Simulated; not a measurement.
# Hg4Mn4, revPBE with spin-orbit coupling: a self-consistent calculation at fixed positions

Program: an electronic-structure code (development build), plane waves with its own PAW datasets. The cell is strained, with displaced atoms. It was generated, and needn't be a real material.

## Input

Lengths are in Å, energies in eV and positions fractional. Keys for the starting density, mixing and convergence are left out.

```yaml
crystal:
  lattice:
    - [3.363426, 0.043756, -3.391094]
    - [0.079169, 6.643214, -0.00828]
    - [3.365142, 0.035413, 3.392797]
  atoms:
    - { symbol: Hg, position: [0.025214, 0.961091, 0.943357] }
    - { symbol: Hg, position: [0.968024, 0.552385, 0.031625] }
    - { symbol: Hg, position: [0.454675, 0.992627, 0.54399] }
    - { symbol: Hg, position: [0.518727, 0.514586, 0.448838] }
    - { symbol: Mn, position: [0.920313, 0.238923, 0.562375] }
    - { symbol: Mn, position: [0.992763, 0.730942, 0.539441] }
    - { symbol: Mn, position: [0.526268, 0.232846, 0.968974] }
    - { symbol: Mn, position: [0.433036, 0.75507, 0.984083] }
kpoints:
  mp_grid: { grid: [4, 3, 4], shift: [0.5, 0.5, 0.5] }
magnetization:
  noncollinear: true
  spin_orbit: true
scf:
  occupations: { method: fermi_dirac, width: 0.0315 }
hamiltonian:
  pseudopotentials: { kind: paw_fr }
  xc: revpbe
basis:
  ecutwfc: 420
```

## Result

- Free energy: -71056.4669 eV per cell, -8882.0584 eV per atom (its zero depends on the PAW datasets)
- Energy extrapolated to zero smearing: -71056.4323 eV per cell
- Valence electrons: 140
- k-points at the start of the run: 24
- Spin: spinor wavefunctions, with every site's spin moment under 0.01 μB

Electrons near each atom are the smooth valence density's integral over a sphere (radii in Å: Hg 1.40, Mn 1.40). The spheres may overlap, only waves up to 11 Å⁻¹ are summed, and the values aren't ionic charges.

| Atom | Electrons |
|---|---|
| Hg 1 | 18.87 |
| Hg 2 | 18.73 |
| Hg 3 | 18.71 |
| Hg 4 | 18.66 |
| Mn 5 | 14.10 |
| Mn 6 | 14.32 |
| Mn 7 | 14.02 |
| Mn 8 | 14.42 |

Long-wave Fourier components of the smooth valence density, as its integral over the cell times exp(-iG·r), in electrons:

| h k l | d, Å | Re | Im |
|---|---|---|---|
| 0 1 0 | 6.642 | 1.71 | 12.6 |
| 0 0 1 | 4.778 | 1.15 | 13.6 |
| 1 0 0 | 4.775 | -0.07 | 1.61 |
| 1 1 0 | 3.912 | 10.3 | -2.14 |
| 0 1 1 | 3.907 | 4.44 | 22.7 |
| 0 1 -1 | 3.851 | -0.93 | -10.8 |
| 1 -1 0 | 3.844 | -13.1 | -18.9 |
| 1 0 -1 | 3.392 | 10.0 | -11.5 |
| 1 0 1 | 3.364 | 11.4 | 0.73 |
| 0 2 0 | 3.321 | 6.01 | -8.96 |
| 1 1 1 | 3.030 | 0.27 | 9.61 |
| 1 1 -1 | 3.024 | 0.30 | 5.69 |
| 1 -1 -1 | 3.018 | -3.67 | -2.74 |
| 1 -1 1 | 2.973 | -1.39 | -10.7 |

A later search on this cell and these settings reached a state 796 meV per atom lower, so the state above isn't the ground state.
